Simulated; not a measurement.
# Ce2Ga6, r2SCAN: a self-consistent calculation at fixed positions

Program: an electronic-structure code (development build), plane waves with its own PAW datasets. The cell is a known structure type with other elements put in, at an estimated volume. It was generated, and needn't be a real material.

## Input

Lengths are in Å, energies in eV and positions fractional. Keys for the starting density, mixing and convergence are left out.

```yaml
crystal:
  lattice:
    - [4.08183276, 0.0, 0.0]
    - [2.04091638, -10.46209543, 0.0]
    - [0.0, 0.0, -3.95762088]
  atoms:
    - { symbol: Ce, position: [0.4161, 0.1678, 0.75] }
    - { symbol: Ce, position: [0.5839, 0.8322, 0.25] }
    - { symbol: Ga, position: [0.0375, 0.925, 0.75] }
    - { symbol: Ga, position: [0.9625, 0.075, 0.25] }
    - { symbol: Ga, position: [0.8044, 0.3912, 0.75] }
    - { symbol: Ga, position: [0.1956, 0.6088, 0.25] }
    - { symbol: Ga, position: [0.697, 0.606, 0.75] }
    - { symbol: Ga, position: [0.303, 0.394, 0.25] }
kpoints:
  mp_grid: { grid: [5, 2, 5], shift: [0.0, 0.5, 0.0] }
magnetization:
  spin_polarized: true
scf:
  occupations: { method: cold, width: 0.0631 }
hamiltonian:
  pseudopotentials: { kind: paw }
  xc: r2scan
basis:
  ecutwfc: 500
```

## Result

- Free energy: -35922.0516 eV per cell, -4490.2565 eV per atom (its zero depends on the PAW datasets)
- Energy extrapolated to zero smearing: -35922.0500 eV per cell
- Valence electrons: 102
- k-points at the start of the run: 15
- Spin: collinear
- Total spin moment of the cell: about 2.5 μB

Electrons near each atom are the smooth valence density's integral over a sphere (radii in Å: Ce 1.40, Ga 1.40). The spheres may overlap, only waves up to 11 Å⁻¹ are summed, and the values aren't ionic charges. The spin moments are the program's own, from other spheres that don't overlap.

| Atom | Electrons | Spin moment, μB |
|---|---|---|
| Ce 1 | 9.38 | 0.78 |
| Ce 2 | 9.38 | 0.78 |
| Ga 3 | 12.24 | 0.02 |
| Ga 4 | 12.24 | 0.02 |
| Ga 5 | 12.08 | 0.03 |
| Ga 6 | 12.08 | 0.03 |
| Ga 7 | 12.07 | 0.03 |
| Ga 8 | 12.07 | 0.03 |

Long-wave Fourier components of the smooth valence density, as its integral over the cell times exp(-iG·r), in electrons:

| h k l | d, Å | Re | Im |
|---|---|---|---|
| 0 1 0 | 10.462 | -5.93 | 0.00 |
| 0 2 0 | 5.231 | 14.6 | 0.00 |
| 1 0 0 | 4.006 | 8.84 | 0.00 |
| 1 1 0 | 4.006 | 8.84 | 0.00 |
| 0 1 1 | 3.702 | 1.77 | 0.00 |
| 0 1 -1 | 3.702 | -1.77 | 0.00 |
| 1 2 0 | 3.523 | 14.9 | 0.00 |
| 1 -1 0 | 3.523 | 14.9 | 0.00 |
| 0 3 0 | 3.487 | 8.89 | 0.00 |
| 0 2 1 | 3.156 | -6.99 | 0.00 |
| 0 2 -1 | 3.156 | 6.99 | 0.00 |
| 1 3 0 | 2.922 | 14.2 | 0.00 |
| 1 -2 0 | 2.922 | 14.2 | 0.00 |
| 1 0 1 | 2.816 | -24.9 | 0.00 |

This state isn't known to be the ground state. An open f shell has many self-consistent states, and a run often ends in a higher one.
